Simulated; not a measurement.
# YAs, r2SCAN: a self-consistent calculation at fixed positions

Program: an electronic-structure code (development build), plane waves with its own PAW datasets. The cell is a known structure type with other elements put in, then strained and with its atoms displaced. It was generated, and needn't be a real material.

## Input

Lengths are in Å, energies in eV and positions fractional. Keys for the starting density, mixing and convergence are left out.

```yaml
crystal:
  lattice:
    - [-0.048749, 2.951027, 2.831086]
    - [2.792149, -0.014063, 2.7964]
    - [2.871749, 2.995941, -0.093663]
  atoms:
    - { symbol: "Y", position: [0.534925, 0.460347, 0.504559] }
    - { symbol: As, position: [0.986991, 0.96716, 0.025909] }
kpoints:
  mp_grid: { grid: [5, 5, 5], shift: [0.5, 0.0, 0.5] }
magnetization:
  spin_polarized: false
scf:
  occupations: { method: fermi_dirac }
  lower_state_search: "off"
hamiltonian:
  pseudopotentials: { kind: paw }
  xc: r2scan
basis:
  ecutwfc: 500
```

## Result

- Free energy: -8727.8426 eV per cell, -4363.9213 eV per atom (its zero depends on the PAW datasets)
- Energy extrapolated to zero smearing: -8727.8403 eV per cell
- Valence electrons: 26
- k-points at the start of the run: 63
- Spin: not polarised

Electrons near each atom are the smooth valence density's integral over a sphere (radii in Å: Y 1.40, As 1.40). The spheres may overlap, only waves up to 11 Å⁻¹ are summed, and the values aren't ionic charges.

| Atom | Electrons |
|---|---|
| Y 1 | 8.84 |
| As 2 | 14.34 |

Long-wave Fourier components of the smooth valence density, as the integral over the cell of the density times exp(-iG·r), in electrons:

| h k l | d, Å | Re | Im |
|---|---|---|---|
| 0 0 1 | 3.431 | 4.92 | -1.63 |
| 1 0 0 | 3.362 | 5.14 | 2.19 |
| 0 1 0 | 3.304 | 4.97 | 0.79 |
| 1 1 1 | 3.283 | 4.93 | 1.35 |
| 1 0 1 | 2.980 | 15.1 | -2.09 |
| 1 1 0 | 2.858 | 14.3 | 2.95 |
| 0 1 1 | 2.854 | 14.6 | 1.48 |
| 0 1 -1 | 2.083 | 9.86 | 3.52 |
| 1 1 2 | 2.071 | 10.4 | -0.37 |
| 1 0 -1 | 2.066 | 10.1 | 1.21 |
| 1 -1 0 | 2.051 | 9.90 | -2.26 |
| 2 1 1 | 2.042 | 10.0 | 0.85 |
| 1 2 1 | 1.976 | 9.29 | 2.96 |
| 1 0 2 | 1.806 | 3.92 | -0.91 |

This state isn't known to be the ground state.
